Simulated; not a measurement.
# Ag2O2S2La2, PBE with spin-orbit coupling: a self-consistent calculation at fixed positions

Program: an electronic-structure code (development build), plane waves with its own PAW datasets. The cell matches entry 2105344 of the Crystallography Open Database, at 1.039 times its volume per atom.

## Input

Lengths are in Å, energies in eV and positions fractional. Keys for the starting density, mixing and convergence are left out.

```yaml
crystal:
  lattice:
    - [4.102239, 0.0, 0.0]
    - [0.0, 4.102239, 0.0]
    - [0.0, 0.0, 9.15559]
  atoms:
    - { symbol: Ag, position: [0.75, 0.25, 0.5] }
    - { symbol: Ag, position: [0.25, 0.75, 0.5] }
    - { symbol: O, position: [0.75, 0.25, 0.0] }
    - { symbol: O, position: [0.25, 0.75, 0.0] }
    - { symbol: S, position: [0.25, 0.25, 0.6929] }
    - { symbol: S, position: [0.75, 0.75, 0.3071] }
    - { symbol: La, position: [0.25, 0.25, 0.1356] }
    - { symbol: La, position: [0.75, 0.75, 0.8644] }
kpoints:
  mp_grid: { grid: [5, 5, 2], shift: [0.5, 0.5, 0.5] }
magnetization:
  noncollinear: true
  spin_orbit: true
scf:
  occupations: { method: fermi_dirac }
hamiltonian:
  pseudopotentials: { kind: paw_fr }
  xc: pbe
basis:
  ecutwfc: 420
```

## Result

- Free energy: -30646.6554 eV per cell, -3830.8319 eV per atom (its zero depends on the PAW datasets)
- Energy extrapolated to zero smearing: -30646.6554 eV per cell
- Valence electrons: 84
- k-points at the start of the run: 6
- Spin: spinor wavefunctions, with every site's spin moment under 0.01 μB

Electrons near each atom are the smooth valence density's integral over a sphere (radii in Å: Ag 1.40, O 0.95, S 1.32, La 1.40). The spheres may overlap, only waves up to 11 Å⁻¹ are summed, and the values aren't ionic charges.

| Atom | Electrons |
|---|---|
| Ag 1 | 18.04 |
| Ag 2 | 18.04 |
| O 3 | 5.69 |
| O 4 | 5.69 |
| S 5 | 5.28 |
| S 6 | 5.28 |
| La 7 | 8.23 |
| La 8 | 8.23 |

Long-wave Fourier components of the smooth valence density, as its integral over the cell times exp(-iG·r), in electrons:

| h k l | d, Å | Re | Im |
|---|---|---|---|
| 0 0 1 | 9.156 | -15.6 | 0.00 |
| 0 0 2 | 4.578 | 34.1 | 0.00 |
| 0 1 1 | 3.744 | -1.51 | 0.00 |
| 0 1 -1 | 3.744 | 1.51 | 0.00 |
| 1 0 1 | 3.744 | -1.51 | 0.00 |
| 1 0 -1 | 3.744 | 1.51 | 0.00 |
| 0 1 2 | 3.055 | -11.8 | 0.00 |
| 0 1 -2 | 3.055 | 11.8 | 0.00 |
| 1 0 2 | 3.055 | -11.8 | 0.00 |
| 1 0 -2 | 3.055 | 11.8 | 0.00 |
| 0 0 3 | 3.052 | -18.5 | 0.00 |
| 1 1 0 | 2.901 | 21.1 | 0.00 |
| 1 -1 0 | 2.901 | -21.1 | 0.00 |
| 1 1 1 | 2.765 | -18.2 | 0.00 |

This state isn't known to be the ground state.
